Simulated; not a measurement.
# Ag2In4, PBE: a self-consistent calculation at fixed positions

Program: an electronic-structure code (development build), plane waves with its own PAW datasets. The cell is strained, with displaced atoms. It was generated, and needn't be a real material.

## Input

Lengths are in Å, energies in eV and positions fractional. Keys for the starting density, mixing and convergence are left out.

```yaml
crystal:
  lattice:
    - [0.006189, 0.002073, 5.665658]
    - [3.468554, -3.466464, 2.835351]
    - [3.464477, 3.468576, -2.827765]
  atoms:
    - { symbol: Ag, position: [0.17875, 0.04639, 0.001777] }
    - { symbol: Ag, position: [0.732536, 0.019911, 0.997794] }
    - { symbol: In, position: [0.656357, 0.498692, 0.783196] }
    - { symbol: In, position: [0.105613, 0.177299, 0.467252] }
    - { symbol: In, position: [0.422133, 0.463427, 0.175311] }
    - { symbol: In, position: [0.819252, 0.820372, 0.50922] }
kpoints:
  mp_grid: { grid: [4, 4, 4], shift: [0.0, 0.5, 0.0] }
magnetization:
  spin_polarized: false
scf:
  occupations: { method: fermi_dirac }
  lower_state_search: "off"
hamiltonian:
  pseudopotentials: { kind: paw }
  xc: pbe
basis:
  ecutwfc: 420
```

## Result

- Free energy: -37571.7701 eV per cell, -6261.9617 eV per atom (its zero depends on the PAW datasets)
- Energy extrapolated to zero smearing: -37571.7236 eV per cell
- Valence electrons: 90
- k-points at the start of the run: 32
- Spin: not polarised

Electrons near each atom are the smooth valence density's integral over a sphere (radii in Å: Ag 1.40, In 1.40). The spheres may overlap, only waves up to 11 Å⁻¹ are summed, and the values aren't ionic charges.

| Atom | Electrons |
|---|---|
| Ag 1 | 18.18 |
| Ag 2 | 18.23 |
| In 3 | 11.43 |
| In 4 | 11.46 |
| In 5 | 11.49 |
| In 6 | 11.40 |

Long-wave Fourier components of the smooth valence density, as its integral over the cell times exp(-iG·r), in electrons:

| h k l | d, Å | Re | Im |
|---|---|---|---|
| 0 0 1 | 4.905 | 18.6 | -0.58 |
| 0 1 0 | 4.902 | 20.0 | -8.99 |
| 1 1 0 | 4.392 | 7.23 | -3.51 |
| 1 0 0 | 4.390 | 2.79 | 7.80 |
| 1 1 -1 | 4.386 | 4.44 | 4.45 |
| 1 0 -1 | 4.382 | 2.50 | -2.86 |
| 0 1 -1 | 3.469 | 18.0 | -5.39 |
| 0 1 1 | 3.466 | 10.6 | -8.27 |
| 2 1 -1 | 2.833 | 3.05 | -8.89 |
| 1 1 1 | 2.723 | 18.6 | 1.50 |
| 1 0 1 | 2.723 | -17.9 | -0.60 |
| 1 2 0 | 2.721 | -21.1 | -3.36 |
| 1 2 -1 | 2.721 | 21.7 | 1.24 |
| 1 -1 0 | 2.720 | 28.6 | 1.79 |

This state isn't known to be the ground state.
